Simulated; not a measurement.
# NF6H6Ga2, r2SCAN: a self-consistent calculation at fixed positions

Program: an electronic-structure code (development build), plane waves with its own PAW datasets. The cell is a crystal's, with a point defect. It was generated, and needn't be a real material.

## Input

Lengths are in Å, energies in eV and positions fractional. Keys for the starting density, mixing and convergence are left out.

```yaml
crystal:
  lattice:
    - [-5.295204, -0.006961, 0.002606]
    - [-0.006961, -5.285689, -0.001461]
    - [0.00112, 2.644168, 4.789701]
  atoms:
    - { symbol: "N", position: [0.230632, 0.846249, 0.190301] }
    - { symbol: F, position: [0.716222, 0.96999, 0.42758] }
    - { symbol: F, position: [0.278146, 0.460681, 0.410488] }
    - { symbol: F, position: [0.506772, 0.410102, 0.812193] }
    - { symbol: F, position: [0.506211, 0.896524, 0.799138] }
    - { symbol: H, position: [0.72262, 0.541357, 0.258215] }
    - { symbol: H, position: [0.285089, 0.729981, 0.270671] }
    - { symbol: H, position: [0.284311, 0.047039, 0.270178] }
    - { symbol: H, position: [0.717667, 0.221588, 0.256074] }
    - { symbol: Ga, position: [0.746165, 0.154908, 0.805023] }
    - { symbol: Ga, position: [0.254528, 0.639515, 0.806626] }
    - { symbol: H, position: [0.92941, 0.361791, 0.228526] }
    - { symbol: H, position: [0.074031, 0.86314, 0.232557] }
    - { symbol: F, position: [0.995989, 0.382989, 0.749793] }
    - { symbol: F, position: [0.006432, 0.893427, 0.773667] }
kpoints:
  mp_grid: { grid: [4, 4, 4], shift: [0.0, 0.5, 0.0] }
magnetization:
  spin_polarized: false
scf:
  occupations: { method: fermi_dirac, width: 0.0628 }
  lower_state_search: "off"
hamiltonian:
  pseudopotentials: { kind: paw }
  xc: r2scan
total_charge: 1
basis:
  ecutwfc: 500
```

## Result

- Free energy: -12923.7692 eV per cell, -861.5846 eV per atom (its zero depends on the PAW datasets)
- Energy extrapolated to zero smearing: -12923.7692 eV per cell
- Valence electrons: 78
- k-points at the start of the run: 32
- Spin: not polarised

Electrons near each atom are the smooth valence density's integral over a sphere (radii in Å: N 1.02, F 0.96, H 0.66, Ga 1.40). The spheres may overlap, only waves up to 11 Å⁻¹ are summed, and the values aren't ionic charges.

| Atom | Electrons |
|---|---|
| N 1 | 5.89 |
| F 2 | 6.70 |
| F 3 | 6.70 |
| F 4 | 6.82 |
| F 5 | 6.78 |
| H 6 | 0.36 |
| H 7 | 1.07 |
| H 8 | 1.02 |
| H 9 | 0.35 |
| Ga 10 | 13.21 |
| Ga 11 | 13.54 |
| H 12 | 0.43 |
| H 13 | 1.34 |
| F 14 | 6.79 |
| F 15 | 6.76 |

Long-wave Fourier components of the smooth valence density, as its integral over the cell times exp(-iG·r), in electrons:

| h k l | d, Å | Re | Im |
|---|---|---|---|
| 1 0 0 | 5.295 | -1.77 | -4.35 |
| 0 0 1 | 4.789 | 2.99 | 30.4 |
| 0 1 -1 | 4.629 | -3.12 | 4.42 |
| 0 1 0 | 4.627 | 1.83 | 2.89 |
| 1 0 1 | 3.554 | -5.80 | -1.35 |
| 1 0 -1 | 3.550 | 3.77 | -1.83 |
| 1 1 0 | 3.489 | 18.0 | 18.6 |
| 1 1 -1 | 3.488 | 17.1 | -17.5 |
| 1 -1 1 | 3.482 | -16.6 | -18.9 |
| 1 -1 0 | 3.479 | -16.7 | 19.2 |
| 0 1 -2 | 2.733 | -1.89 | 0.09 |
| 0 1 1 | 2.732 | 2.94 | -0.41 |
| 2 0 0 | 2.648 | -10.0 | -1.85 |
| 0 2 -1 | 2.643 | -10.1 | -1.49 |

This state isn't known to be the ground state.
